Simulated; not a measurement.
# VF6Cs3, LDA: a self-consistent calculation at fixed positions

Program: an electronic-structure code (development build), plane waves with its own PAW datasets. The cell is a known structure type with other elements put in, then strained and with its atoms displaced. It was generated, and needn't be a real material.

## Input

Lengths are in Å, energies in eV and positions fractional. Keys for the starting density, mixing and convergence are left out.

```yaml
crystal:
  lattice:
    - [0.185776, 4.66097, 4.650006]
    - [4.94622, 0.037418, 4.798365]
    - [4.909175, 4.772284, 0.074463]
  atoms:
    - { symbol: V, position: [0.997094, 0.00105, 0.982743] }
    - { symbol: F, position: [0.779067, 0.205063, 0.218719] }
    - { symbol: F, position: [0.191112, 0.784101, 0.218899] }
    - { symbol: F, position: [0.195763, 0.802028, 0.78265] }
    - { symbol: F, position: [0.789342, 0.214592, 0.78985] }
    - { symbol: F, position: [0.222053, 0.19486, 0.792661] }
    - { symbol: F, position: [0.799466, 0.783717, 0.207052] }
    - { symbol: Cs, position: [0.250497, 0.254189, 0.241314] }
    - { symbol: Cs, position: [0.758016, 0.752428, 0.743027] }
    - { symbol: Cs, position: [0.48973, 0.49161, 0.509395] }
kpoints:
  mp_grid: { grid: [4, 3, 4], shift: [0.5, 0.5, 0.0] }
magnetization:
  spin_polarized: false
scf:
  occupations: { method: fermi_dirac }
  lower_state_search: "off"
hamiltonian:
  pseudopotentials: { kind: paw }
  xc: lda
basis:
  ecutwfc: 420
```

## Result

- Free energy: -24148.5025 eV per cell, -2414.8503 eV per atom (its zero depends on the PAW datasets)
- Energy extrapolated to zero smearing: -24148.3143 eV per cell
- Valence electrons: 82
- k-points at the start of the run: 24
- Spin: not polarised

Electrons near each atom are the smooth valence density's integral over a sphere (radii in Å: V 1.40, F 0.96, Cs 1.40). The spheres may overlap, only waves up to 11 Å⁻¹ are summed, and the values aren't ionic charges.

| Atom | Electrons |
|---|---|
| V 1 | 12.80 |
| F 2 | 6.64 |
| F 3 | 6.66 |
| F 4 | 6.68 |
| F 5 | 6.69 |
| F 6 | 6.68 |
| F 7 | 6.67 |
| Cs 8 | 6.65 |
| Cs 9 | 6.65 |
| Cs 10 | 6.73 |

Long-wave Fourier components of the smooth valence density, as its integral over the cell times exp(-iG·r), in electrons:

| h k l | d, Å | Re | Im |
|---|---|---|---|
| 1 1 1 | 5.582 | 14.9 | 1.19 |
| 0 1 0 | 5.527 | 15.1 | -0.22 |
| 0 0 1 | 5.470 | 13.7 | 1.36 |
| 1 0 0 | 5.301 | 15.5 | 0.10 |
| 0 1 1 | 4.829 | 19.4 | 1.57 |
| 1 0 1 | 4.696 | 19.5 | 0.79 |
| 1 1 0 | 4.683 | 19.4 | 2.88 |
| 1 2 1 | 3.444 | 11.9 | 0.78 |
| 1 1 2 | 3.421 | 11.1 | 1.77 |
| 0 1 -1 | 3.344 | 10.8 | -2.30 |
| 1 -1 0 | 3.314 | 11.3 | -2.91 |
| 2 1 1 | 3.288 | 11.2 | 2.72 |
| 1 0 -1 | 3.285 | 10.4 | -0.02 |
| 1 2 2 | 2.957 | 3.93 | 1.73 |

This state isn't known to be the ground state.
